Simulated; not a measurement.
# Si12Fe2, PBE: a self-consistent calculation at fixed positions

Program: an electronic-structure code (development build), plane waves with its own PAW datasets. The cell is a known structure type with other elements put in, then strained and with its atoms displaced. It was generated, and needn't be a real material.

## Input

Lengths are in Å, energies in eV and positions fractional. Keys for the starting density, mixing and convergence are left out.

```yaml
crystal:
  lattice:
    - [0.002663, 0.078397, 4.481484]
    - [4.390586, -4.31653, 2.166422]
    - [4.439026, 4.367633, -2.161196]
  atoms:
    - { symbol: Si, position: [0.096807, 0.114498, 0.313574] }
    - { symbol: Si, position: [0.216206, 0.68035, 0.111615] }
    - { symbol: Si, position: [0.895612, 0.887599, 0.683708] }
    - { symbol: Si, position: [0.794997, 0.321079, 0.896348] }
    - { symbol: Si, position: [0.403461, 0.318389, 0.114116] }
    - { symbol: Si, position: [0.282118, 0.111915, 0.683006] }
    - { symbol: Si, position: [0.617601, 0.678583, 0.886636] }
    - { symbol: Si, position: [0.720082, 0.892126, 0.325525] }
    - { symbol: Si, position: [0.890892, 0.506827, 0.312231] }
    - { symbol: Si, position: [0.409525, 0.694425, 0.497044] }
    - { symbol: Si, position: [0.110476, 0.497913, 0.696594] }
    - { symbol: Si, position: [0.5817, 0.313163, 0.49864] }
    - { symbol: Fe, position: [0.247188, 0.994223, 0.005018] }
    - { symbol: Fe, position: [0.74667, 0.996415, 0.005794] }
kpoints:
  mp_grid: { grid: [5, 3, 3], shift: [0.0, 0.5, 0.5] }
magnetization:
  spin_polarized: false
scf:
  occupations: { method: fermi_dirac }
  lower_state_search: "off"
hamiltonian:
  pseudopotentials: { kind: paw }
  xc: pbe
basis:
  ecutwfc: 420
```

## Result

- Free energy: -16585.9450 eV per cell, -1184.7104 eV per atom (its zero depends on the PAW datasets)
- Energy extrapolated to zero smearing: -16585.8227 eV per cell
- Valence electrons: 80
- k-points at the start of the run: 23
- Spin: not polarised

Electrons near each atom are the smooth valence density's integral over a sphere (radii in Å: Si 1.40, Fe 1.40). The spheres may overlap, only waves up to 11 Å⁻¹ are summed, and the values aren't ionic charges.

| Atom | Electrons |
|---|---|
| Si 1 | 3.83 |
| Si 2 | 3.89 |
| Si 3 | 3.82 |
| Si 4 | 3.82 |
| Si 5 | 3.85 |
| Si 6 | 3.77 |
| Si 7 | 3.86 |
| Si 8 | 3.88 |
| Si 9 | 3.70 |
| Si 10 | 3.71 |
| Si 11 | 3.70 |
| Si 12 | 3.67 |
| Fe 13 | 16.89 |
| Fe 14 | 16.92 |

Long-wave Fourier components of the smooth valence density, as its integral over the cell times exp(-iG·r), in electrons:

| h k l | d, Å | Re | Im |
|---|---|---|---|
| 0 0 1 | 6.254 | 25.5 | -1.11 |
| 0 1 0 | 6.182 | 25.2 | 0.92 |
| 0 1 1 | 4.415 | 24.6 | -0.33 |
| 0 1 -1 | 4.379 | 24.7 | 1.55 |
| 1 0 0 | 4.046 | -0.07 | 0.14 |
| 1 1 0 | 3.996 | 0.11 | 0.09 |
| 1 0 -1 | 3.993 | 0.01 | -0.08 |
| 1 1 -1 | 3.933 | 0.18 | 0.25 |
| 0 0 2 | 3.127 | 21.9 | -1.42 |
| 0 2 0 | 3.091 | 21.9 | 1.38 |
| 1 0 1 | 3.007 | -0.35 | 0.13 |
| 1 1 1 | 2.992 | 0.90 | -0.36 |
| 1 -1 0 | 2.990 | 0.91 | -0.04 |
| 1 -1 -1 | 2.974 | -1.08 | -0.16 |

This state isn't known to be the ground state.
